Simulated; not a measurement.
# C2NH7, PBE: a self-consistent calculation at fixed positions

Program: an electronic-structure code (development build), plane waves with its own PAW datasets. The system is an isolated atom, molecule or cluster in a periodic box.

## Input

Lengths are in Å, energies in eV and positions fractional. Keys for the starting density, mixing and convergence are left out.

```yaml
crystal:
  lattice:
    - [11.650944, 0.0, 0.0]
    - [0.0, 10.38608, 0.0]
    - [0.0, 0.0, 12.10741]
  atoms:
    - { symbol: C, position: [0.437355015, 0.465436877, 0.592271825] }
    - { symbol: "N", position: [0.470484625, 0.417359017, 0.492055278] }
    - { symbol: C, position: [0.556448161, 0.482147354, 0.43554353] }
    - { symbol: H, position: [0.406746342, 0.567746149, 0.581548287] }
    - { symbol: H, position: [0.372049148, 0.419004838, 0.630201622] }
    - { symbol: H, position: [0.511387774, 0.479105755, 0.641977589] }
    - { symbol: H, position: [0.402638885, 0.423895266, 0.437669827] }
    - { symbol: H, position: [0.585844433, 0.450067929, 0.358022411] }
    - { symbol: H, position: [0.627950852, 0.496130175, 0.491718214] }
    - { symbol: H, position: [0.522719394, 0.582640983, 0.427881028] }
kpoints:
  mp_grid: { grid: [1, 1, 1], shift: [0.0, 0.0, 0.0] }
magnetization:
  spin_polarized: false
scf:
  occupations: { method: gaussian, width: 0.1316 }
  lower_state_search: "off"
hamiltonian:
  pseudopotentials: { kind: paw }
  xc: pbe
basis:
  ecutwfc: 420
```

## Result

- Free energy: -997.6151 eV per cell, -99.7615 eV per atom (its zero depends on the PAW datasets)
- Energy extrapolated to zero smearing: -997.6151 eV per cell
- Valence electrons: 20
- k-points at the start of the run: 1
- Spin: not polarised

Electrons near each atom are the smooth valence density's integral over a sphere (radii in Å: C 1.06, N 1.02, H 0.66). The spheres may overlap, only waves up to 11 Å⁻¹ are summed, and the values aren't ionic charges.

| Atom | Electrons |
|---|---|
| C 1 | 5.00 |
| N 2 | 5.72 |
| C 3 | 4.89 |
| H 4 | 0.85 |
| H 5 | 0.98 |
| H 6 | 0.92 |
| H 7 | 0.96 |
| H 8 | 0.92 |
| H 9 | 0.89 |
| H 10 | 0.86 |

Long-wave Fourier components of the smooth valence density, as its integral over the cell times exp(-iG·r), in electrons:

| h k l | d, Å | Re | Im |
|---|---|---|---|
| 0 0 1 | 12.107 | -17.2 | 0.72 |
| 1 0 0 | 11.651 | -17.7 | -1.39 |
| 0 1 0 | 10.386 | -17.9 | -4.17 |
| 1 0 1 | 8.395 | 17.5 | 0.59 |
| 1 0 -1 | 8.395 | 13.0 | 1.65 |
| 0 1 1 | 7.883 | 15.5 | 3.00 |
| 0 1 -1 | 7.883 | 15.1 | 4.36 |
| 1 1 0 | 7.753 | 15.0 | 4.80 |
| 1 -1 0 | 7.753 | 16.6 | -2.70 |
| 1 1 1 | 6.529 | -15.1 | -3.95 |
| 1 1 -1 | 6.529 | -10.6 | -4.39 |
| 1 -1 1 | 6.529 | -16.2 | 3.33 |
| 1 -1 -1 | 6.529 | -12.4 | 1.70 |
| 0 0 2 | 6.054 | 10.5 | -0.49 |

This state isn't known to be the ground state.
